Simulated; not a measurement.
# Ga2Na2As4K4, PBE: a self-consistent calculation at fixed positions

Program: an electronic-structure code (development build), plane waves with its own PAW datasets. The cell is strained, with displaced atoms. It was generated, and needn't be a real material.

## Input

Lengths are in Å, energies in eV and positions fractional. Keys for the starting density, mixing and convergence are left out.

```yaml
crystal:
  lattice:
    - [0.074238, -0.010024, 6.604666]
    - [6.841025, 0.073843, 0.076039]
    - [3.4646, 7.48544, -3.275604]
  atoms:
    - { symbol: Ga, position: [0.761394, 0.496414, 0.003709] }
    - { symbol: Ga, position: [0.250629, 0.506534, 0.991643] }
    - { symbol: Na, position: [0.248269, 0.008172, 0.003307] }
    - { symbol: Na, position: [0.751236, 0.997477, 0.993137] }
    - { symbol: As, position: [0.592917, 0.591207, 0.196136] }
    - { symbol: As, position: [0.396845, 0.40745, 0.79874] }
    - { symbol: As, position: [0.900503, 0.802743, 0.803717] }
    - { symbol: As, position: [0.098112, 0.193973, 0.195767] }
    - { symbol: K, position: [0.823991, 0.413457, 0.643925] }
    - { symbol: K, position: [0.178834, 0.587489, 0.348413] }
    - { symbol: K, position: [0.675294, 0.070389, 0.350344] }
    - { symbol: K, position: [0.321798, 0.942219, 0.649051] }
kpoints:
  mp_grid: { grid: [3, 3, 3], shift: [0.5, 0.5, 0.5] }
magnetization:
  spin_polarized: false
scf:
  occupations: { method: fermi_dirac }
  lower_state_search: "off"
hamiltonian:
  pseudopotentials: { kind: paw }
  xc: pbe
basis:
  ecutwfc: 420
```

## Result

- Free energy: -36120.5440 eV per cell, -3010.0453 eV per atom (its zero depends on the PAW datasets)
- Energy extrapolated to zero smearing: -36120.5433 eV per cell
- Valence electrons: 140
- k-points at the start of the run: 14
- Spin: not polarised

Electrons near each atom are the smooth valence density's integral over a sphere (radii in Å: Ga 1.40, Na 1.40, As 1.40, K 1.40). The spheres may overlap, only waves up to 11 Å⁻¹ are summed, and the values aren't ionic charges.

| Atom | Electrons |
|---|---|
| Ga 1 | 11.95 |
| Ga 2 | 11.98 |
| Na 3 | 8.32 |
| Na 4 | 8.31 |
| As 5 | 14.06 |
| As 6 | 14.05 |
| As 7 | 14.07 |
| As 8 | 14.06 |
| K 9 | 7.84 |
| K 10 | 7.84 |
| K 11 | 7.84 |
| K 12 | 7.84 |

Long-wave Fourier components of the smooth valence density, as its integral over the cell times exp(-iG·r), in electrons:

| h k l | d, Å | Re | Im |
|---|---|---|---|
| 0 0 1 | 7.442 | 40.3 | 0.45 |
| 0 1 1 | 6.266 | -20.5 | 0.43 |
| 0 1 0 | 6.163 | -19.8 | -0.59 |
| 1 0 -1 | 6.044 | 0.83 | -0.56 |
| 1 0 0 | 6.029 | 0.80 | -0.77 |
| 1 1 0 | 4.804 | 2.42 | 0.26 |
| 1 -1 -1 | 4.698 | 2.76 | 0.11 |
| 1 1 1 | 4.060 | -24.1 | -1.53 |
| 0 1 2 | 4.058 | -4.27 | 0.08 |
| 1 1 -1 | 4.013 | 23.9 | 1.39 |
| 1 -1 -2 | 4.004 | -20.6 | 0.24 |
| 0 1 -1 | 3.975 | -2.05 | 0.57 |
| 1 0 -2 | 3.973 | 1.17 | 0.79 |
| 1 0 1 | 3.960 | 1.43 | 0.20 |

This state isn't known to be the ground state.
